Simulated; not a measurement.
# Co3B2Ce, PBE: a self-consistent calculation at fixed positions

Program: an electronic-structure code (development build), plane waves with its own PAW datasets. The cell matches entry 1510931 of the Crystallography Open Database, at 1.000 times its volume per atom.

## Input

Lengths are in Å, energies in eV and positions fractional. Keys for the starting density, mixing and convergence are left out.

```yaml
crystal:
  lattice:
    - [5.061, 0.0, 0.0]
    - [-2.5305, 4.38295, 0.0]
    - [0.0, 0.0, 3.038]
  atoms:
    - { symbol: Co, position: [0.5, 0.0, 0.5] }
    - { symbol: Co, position: [0.5, 0.5, 0.5] }
    - { symbol: Co, position: [0.0, 0.5, 0.5] }
    - { symbol: B, position: [0.3333, 0.6667, 0.0] }
    - { symbol: B, position: [0.6666, 0.3333, 0.0] }
    - { symbol: Ce, position: [0.0, 0.0, 0.0] }
kpoints:
  mp_grid: { grid: [4, 4, 6], shift: [0.0, 0.0, 0.5] }
magnetization:
  spin_polarized: false
scf:
  occupations: { method: fermi_dirac }
  lower_state_search: "off"
hamiltonian:
  pseudopotentials: { kind: paw }
  xc: pbe
basis:
  ecutwfc: 420
```

## Result

- Free energy: -22268.8422 eV per cell, -3711.4737 eV per atom (its zero depends on the PAW datasets)
- Energy extrapolated to zero smearing: -22268.7669 eV per cell
- Valence electrons: 69
- k-points at the start of the run: 21
- Spin: not polarised

Electrons near each atom are the smooth valence density's integral over a sphere (radii in Å: Co 1.39, B 1.15, Ce 1.40). The spheres may overlap, only waves up to 11 Å⁻¹ are summed, and the values aren't ionic charges.

| Atom | Electrons |
|---|---|
| Co 1 | 17.32 |
| Co 2 | 17.31 |
| Co 3 | 17.31 |
| B 4 | 2.95 |
| B 5 | 2.95 |
| Ce 6 | 9.46 |

Long-wave Fourier components of the smooth valence density, as its integral over the cell times exp(-iG·r), in electrons:

| h k l | d, Å | Re | Im |
|---|---|---|---|
| 1 0 0 | 4.383 | -9.28 | 0.00 |
| 1 -1 0 | 4.383 | -9.28 | 0.00 |
| 0 1 0 | 4.383 | -9.27 | 0.00 |
| 0 0 1 | 3.038 | -30.6 | 0.00 |
| 2 -1 0 | 2.530 | -6.35 | 0.00 |
| 1 1 0 | 2.530 | -6.35 | 0.00 |
| 1 -2 0 | 2.530 | -6.35 | 0.00 |
| 1 0 1 | 2.497 | 13.4 | 0.00 |
| 1 0 -1 | 2.497 | 13.4 | 0.00 |
| 1 -1 1 | 2.497 | 13.4 | 0.00 |
| 1 -1 -1 | 2.497 | 13.4 | 0.00 |
| 0 1 1 | 2.497 | 13.4 | 0.00 |
| 0 1 -1 | 2.497 | 13.4 | 0.00 |
| 2 0 0 | 2.192 | 32.2 | 0.00 |

This state isn't known to be the ground state.
